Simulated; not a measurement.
# CaAuBiKAlSe2O8, PBE: a self-consistent calculation at fixed positions

Program: an electronic-structure code (development build), plane waves with its own PAW datasets. The cell is a stack of two films. It was generated, and needn't be a real material.

## Input

Lengths are in Å, energies in eV and positions fractional. Keys for the starting density, mixing and convergence are left out.

```yaml
crystal:
  lattice:
    - [4.924084, -0.011102, 0.015966]
    - [-2.471656, 4.202741, -0.032444]
    - [0.041401, -0.073241, 12.62259]
  atoms:
    - { symbol: Ca, position: [0.770657, 0.97325, 0.081758] }
    - { symbol: Au, position: [0.115824, 0.64778, 0.16041] }
    - { symbol: Bi, position: [0.417652, 0.282207, 0.232449] }
    - { symbol: K, position: [0.674635, 0.032261, 0.427617] }
    - { symbol: Al, position: [0.655101, 0.008954, 0.754241] }
    - { symbol: Se, position: [0.999648, 0.680494, 0.581255] }
    - { symbol: Se, position: [0.347496, 0.363106, 0.922623] }
    - { symbol: O, position: [0.983912, 0.656035, 0.44464] }
    - { symbol: O, position: [0.348237, 0.361065, 0.416921] }
    - { symbol: O, position: [0.992835, 0.377466, 0.637744] }
    - { symbol: O, position: [0.322625, 0.010931, 0.630525] }
    - { symbol: O, position: [0.67978, 0.677487, 0.635337] }
    - { symbol: O, position: [0.026341, 0.353923, 0.866839] }
    - { symbol: O, position: [0.662348, 0.684271, 0.860206] }
    - { symbol: O, position: [0.353196, 0.035059, 0.875159] }
kpoints:
  mp_grid: { grid: [4, 4, 2], shift: [0.0, 0.5, 0.0] }
magnetization:
  spin_polarized: false
scf:
  occupations: { method: fermi_dirac }
  lower_state_search: "off"
hamiltonian:
  pseudopotentials: { kind: paw }
  xc: pbe
basis:
  ecutwfc: 420
```

## Result

- Free energy: -44908.4331 eV per cell, -2993.8955 eV per atom (its zero depends on the PAW datasets)
- Energy extrapolated to zero smearing: -44908.3764 eV per cell
- Valence electrons: 136
- k-points at the start of the run: 16
- Spin: not polarised

Electrons near each atom are the smooth valence density's integral over a sphere (radii in Å: Ca 1.40, Au 1.40, Bi 1.40, K 1.40, Al 1.40, Se 1.40, O 0.95). The spheres may overlap, only waves up to 11 Å⁻¹ are summed, and the values aren't ionic charges.

| Atom | Electrons |
|---|---|
| Ca 1 | 8.42 |
| Au 2 | 17.87 |
| Bi 3 | 12.79 |
| K 4 | 7.87 |
| Al 5 | 1.68 |
| Se 6 | 17.60 |
| Se 7 | 16.62 |
| O 8 | 5.62 |
| O 9 | 5.34 |
| O 10 | 5.78 |
| O 11 | 5.69 |
| O 12 | 5.70 |
| O 13 | 5.69 |
| O 14 | 5.69 |
| O 15 | 5.70 |

Long-wave Fourier components of the smooth valence density, as its integral over the cell times exp(-iG·r), in electrons:

| h k l | d, Å | Re | Im |
|---|---|---|---|
| 0 0 1 | 12.622 | 1.56 | 0.64 |
| 0 0 2 | 6.311 | 6.62 | -10.8 |
| 1 -1 0 | 4.255 | -0.13 | -13.5 |
| 1 0 0 | 4.239 | 6.70 | -15.9 |
| 0 0 3 | 4.207 | -20.7 | 27.1 |
| 0 1 0 | 4.197 | -17.6 | 3.66 |
| 1 -1 1 | 4.047 | 10.7 | 21.9 |
| 1 0 -1 | 4.019 | -6.42 | -13.9 |
| 1 -1 -1 | 4.019 | 13.6 | 7.73 |
| 1 0 1 | 4.018 | -17.3 | -8.76 |
| 0 1 -1 | 3.997 | 0.94 | -11.7 |
| 0 1 1 | 3.969 | -2.94 | -12.8 |
| 1 -1 2 | 3.547 | -8.74 | 28.0 |
| 1 0 -2 | 3.519 | 2.74 | 31.9 |

This state isn't known to be the ground state.
